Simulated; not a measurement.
# Se4VGe3, r2SCAN: a self-consistent calculation at fixed positions

Program: an electronic-structure code (development build), plane waves with its own PAW datasets. The cell is a known structure type with other elements put in, at an estimated volume. It was generated, and needn't be a real material.

## Input

Lengths are in Å, energies in eV and positions fractional. Keys for the starting density, mixing and convergence are left out.

```yaml
crystal:
  lattice:
    - [-3.665663, 3.665663, 3.665663]
    - [3.665663, -3.665663, 3.665663]
    - [3.665663, 3.665663, -3.665663]
  atoms:
    - { symbol: Se, position: [0.334, 0.334, 0.334] }
    - { symbol: Se, position: [0.666, 0.0, 0.0] }
    - { symbol: Se, position: [0.0, 0.0, 0.666] }
    - { symbol: Se, position: [0.0, 0.666, 0.0] }
    - { symbol: V, position: [0.0, 0.0, 0.0] }
    - { symbol: Ge, position: [0.0, 0.5, 0.5] }
    - { symbol: Ge, position: [0.5, 0.0, 0.5] }
    - { symbol: Ge, position: [0.5, 0.5, 0.0] }
kpoints:
  mp_grid: { grid: [4, 4, 4], shift: [0.0, 0.0, 0.0] }
magnetization:
  spin_polarized: false
scf:
  occupations: { method: fermi_dirac }
  lower_state_search: "off"
hamiltonian:
  pseudopotentials: { kind: paw }
  xc: r2scan
basis:
  ecutwfc: 500
```

## Result

- Free energy: -37736.2833 eV per cell, -4717.0354 eV per atom (its zero depends on the PAW datasets)
- Energy extrapolated to zero smearing: -37736.1957 eV per cell
- Valence electrons: 119
- k-points at the start of the run: 8
- Spin: not polarised

Electrons near each atom are the smooth valence density's integral over a sphere (radii in Å: Se 1.40, V 1.40, Ge 1.40). The spheres may overlap, only waves up to 11 Å⁻¹ are summed, and the values aren't ionic charges.

| Atom | Electrons |
|---|---|
| Se 1 | 15.17 |
| Se 2 | 15.17 |
| Se 3 | 15.17 |
| Se 4 | 15.17 |
| V 5 | 13.59 |
| Ge 6 | 12.38 |
| Ge 7 | 12.38 |
| Ge 8 | 12.38 |

Long-wave Fourier components of the smooth valence density, as its integral over the cell times exp(-iG·r), in electrons:

| h k l | d, Å | Re | Im |
|---|---|---|---|
| 0 0 1 | 5.184 | 12.7 | 0.00 |
| 0 1 0 | 5.184 | 12.7 | 0.00 |
| 0 1 -1 | 5.184 | 12.7 | 0.00 |
| 1 0 0 | 5.184 | 12.7 | 0.00 |
| 1 0 -1 | 5.184 | 12.7 | 0.00 |
| 1 -1 0 | 5.184 | 12.7 | 0.00 |
| 1 1 -1 | 3.666 | 16.6 | 0.00 |
| 1 -1 1 | 3.666 | 16.6 | 0.00 |
| 1 -1 -1 | 3.666 | 16.6 | 0.00 |
| 0 2 -1 | 2.993 | -6.56 | -28.2 |
| 1 0 -2 | 2.993 | -6.56 | 28.2 |
| 1 1 -2 | 2.993 | -6.56 | 28.2 |
| 1 -2 0 | 2.993 | -6.56 | 28.2 |
| 1 -2 1 | 2.993 | -6.56 | 28.2 |

This state isn't known to be the ground state.
